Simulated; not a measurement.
# Pr4Ni12, PBE: a self-consistent calculation at fixed positions

Program: an electronic-structure code (development build), plane waves with its own PAW datasets. The cell is a slab in vacuum. It was generated, and needn't be a real material.

## Input

Lengths are in Å, energies in eV and positions fractional. Keys for the starting density, mixing and convergence are left out.

```yaml
crystal:
  lattice:
    - [3.963018, 0.0, 0.0]
    - [-0.001966, -3.77795, 0.0]
    - [0.0, 0.0, 25.996625]
  atoms:
    - { symbol: Pr, position: [0.992994, 0.99926, 0.110666] }
    - { symbol: Pr, position: [0.022311, 0.998169, 0.262514] }
    - { symbol: Pr, position: [0.01957, 0.002543, 0.415372] }
    - { symbol: Pr, position: [0.027863, 0.003287, 0.562207] }
    - { symbol: Ni, position: [0.499233, 0.509308, 0.112294] }
    - { symbol: Ni, position: [0.508522, 0.496383, 0.262295] }
    - { symbol: Ni, position: [0.523049, 0.500722, 0.412772] }
    - { symbol: Ni, position: [0.527293, 0.498219, 0.560866] }
    - { symbol: Ni, position: [0.488131, 0.989239, 0.03765] }
    - { symbol: Ni, position: [0.517169, 0.998103, 0.187771] }
    - { symbol: Ni, position: [0.516548, 0.005246, 0.33567] }
    - { symbol: Ni, position: [0.523425, 0.996136, 0.485241] }
    - { symbol: Ni, position: [0.006602, 0.50231, 0.036781] }
    - { symbol: Ni, position: [0.005035, 0.51273, 0.189181] }
    - { symbol: Ni, position: [0.011084, 0.487533, 0.337494] }
    - { symbol: Ni, position: [0.016241, 0.490395, 0.48931] }
kpoints:
  mp_grid: { grid: [5, 5, 1], shift: [0.0, 0.5, 0.0] }
magnetization:
  spin_polarized: false
scf:
  occupations: { method: fermi_dirac }
  lower_state_search: "off"
hamiltonian:
  pseudopotentials: { kind: paw }
  xc: pbe
basis:
  ecutwfc: 420
```

## Result

- Free energy: -97814.3135 eV per cell, -6113.3946 eV per atom (its zero depends on the PAW datasets)
- Energy extrapolated to zero smearing: -97813.6389 eV per cell
- Valence electrons: 268
- k-points at the start of the run: 13
- Spin: not polarised

Electrons near each atom are the smooth valence density's integral over a sphere (radii in Å: Pr 1.40, Ni 1.38). The spheres may overlap, only waves up to 11 Å⁻¹ are summed, and the values aren't ionic charges.

| Atom | Electrons |
|---|---|
| Pr 1 | 10.77 |
| Pr 2 | 10.82 |
| Pr 3 | 10.79 |
| Pr 4 | 10.65 |
| Ni 5 | 17.64 |
| Ni 6 | 17.69 |
| Ni 7 | 17.67 |
| Ni 8 | 17.62 |
| Ni 9 | 17.36 |
| Ni 10 | 17.65 |
| Ni 11 | 17.65 |
| Ni 12 | 17.72 |
| Ni 13 | 17.35 |
| Ni 14 | 17.65 |
| Ni 15 | 17.63 |
| Ni 16 | 17.73 |

Long-wave Fourier components of the smooth valence density, as its integral over the cell times exp(-iG·r), in electrons:

| h k l | d, Å | Re | Im |
|---|---|---|---|
| 0 0 1 | 25.997 | -39.6 | -130 |
| 0 0 2 | 12.998 | 35.7 | -23.0 |
| 0 0 3 | 8.665 | -22.5 | -18.0 |
| 0 0 4 | 6.499 | 19.2 | -32.7 |
| 0 0 5 | 5.199 | -1.66 | -2.59 |
| 0 0 6 | 4.333 | 11.8 | -31.7 |
| 1 0 0 | 3.963 | -29.5 | 3.10 |
| 1 0 1 | 3.918 | 9.07 | 9.70 |
| 1 0 -1 | 3.918 | 6.47 | -18.1 |
| 1 0 2 | 3.791 | -2.42 | 4.33 |
| 1 0 -2 | 3.791 | -1.28 | -4.76 |
| 0 1 0 | 3.778 | -30.2 | 0.68 |
| 0 1 1 | 3.739 | 9.18 | 17.2 |
| 0 1 -1 | 3.739 | 8.09 | -8.91 |

This state isn't known to be the ground state.
